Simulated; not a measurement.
# CoI2As4La4, r2SCAN: a self-consistent calculation at fixed positions

Program: an electronic-structure code (development build), plane waves with its own PAW datasets. The cell is a stack of two films. It was generated, and needn't be a real material.

## Input

Lengths are in Å, energies in eV and positions fractional. Keys for the starting density, mixing and convergence are left out.

```yaml
crystal:
  lattice:
    - [4.226934, -0.056712, 0.014685]
    - [2.162581, -3.58927, -0.003607]
    - [0.078756, 0.067807, 21.990921]
  atoms:
    - { symbol: Co, position: [0.541035, 0.886144, 0.133822] }
    - { symbol: I, position: [0.932138, 0.214066, 0.20306] }
    - { symbol: I, position: [0.229258, 0.540357, 0.066753] }
    - { symbol: As, position: [0.744401, 0.652037, 0.416093] }
    - { symbol: As, position: [0.069299, 0.021276, 0.596232] }
    - { symbol: As, position: [0.385893, 0.308799, 0.768486] }
    - { symbol: As, position: [0.697561, 0.630001, 0.94696] }
    - { symbol: La, position: [0.046987, 0.006019, 0.329382] }
    - { symbol: La, position: [0.358561, 0.327432, 0.509147] }
    - { symbol: La, position: [0.710721, 0.662341, 0.673675] }
    - { symbol: La, position: [0.030568, 0.004654, 0.855343] }
kpoints:
  mp_grid: { grid: [5, 5, 1], shift: [0.5, 0.0, 0.5] }
magnetization:
  spin_polarized: false
scf:
  occupations: { method: fermi_dirac }
  lower_state_search: "off"
hamiltonian:
  pseudopotentials: { kind: paw }
  xc: r2scan
basis:
  ecutwfc: 500
```

## Result

- Free energy: -64714.0574 eV per cell, -5883.0961 eV per atom (its zero depends on the PAW datasets)
- Energy extrapolated to zero smearing: -64713.8980 eV per cell
- Valence electrons: 155
- k-points at the start of the run: 13
- Spin: not polarised

Electrons near each atom are the smooth valence density's integral over a sphere (radii in Å: Co 1.39, I 1.40, As 1.40, La 1.40). The spheres may overlap, only waves up to 11 Å⁻¹ are summed, and the values aren't ionic charges.

| Atom | Electrons |
|---|---|
| Co 1 | 16.21 |
| I 2 | 15.18 |
| I 3 | 15.00 |
| As 4 | 14.17 |
| As 5 | 14.33 |
| As 6 | 14.16 |
| As 7 | 13.83 |
| La 8 | 8.22 |
| La 9 | 8.17 |
| La 10 | 8.20 |
| La 11 | 8.16 |

Long-wave Fourier components of the smooth valence density, as its integral over the cell times exp(-iG·r), in electrons:

| h k l | d, Å | Re | Im |
|---|---|---|---|
| 0 0 1 | 21.990 | 7.98 | -5.66 |
| 0 0 2 | 10.995 | 1.49 | -17.4 |
| 0 0 3 | 7.330 | -13.1 | -11.5 |
| 0 0 4 | 5.497 | -18.0 | 6.74 |
| 0 0 5 | 4.398 | 12.7 | 14.2 |
| 1 1 0 | 3.678 | -7.96 | -18.0 |
| 0 0 6 | 3.665 | -19.0 | 11.0 |
| 1 1 1 | 3.630 | -19.4 | 6.21 |
| 1 1 -1 | 3.626 | 7.74 | 1.24 |
| 1 0 0 | 3.591 | 2.13 | 4.99 |
| 0 1 0 | 3.560 | -0.12 | 5.28 |
| 1 0 1 | 3.550 | -2.30 | -7.74 |
| 1 0 -1 | 3.539 | -22.3 | 4.47 |
| 0 1 -1 | 3.518 | -16.0 | 13.0 |

This state isn't known to be the ground state.
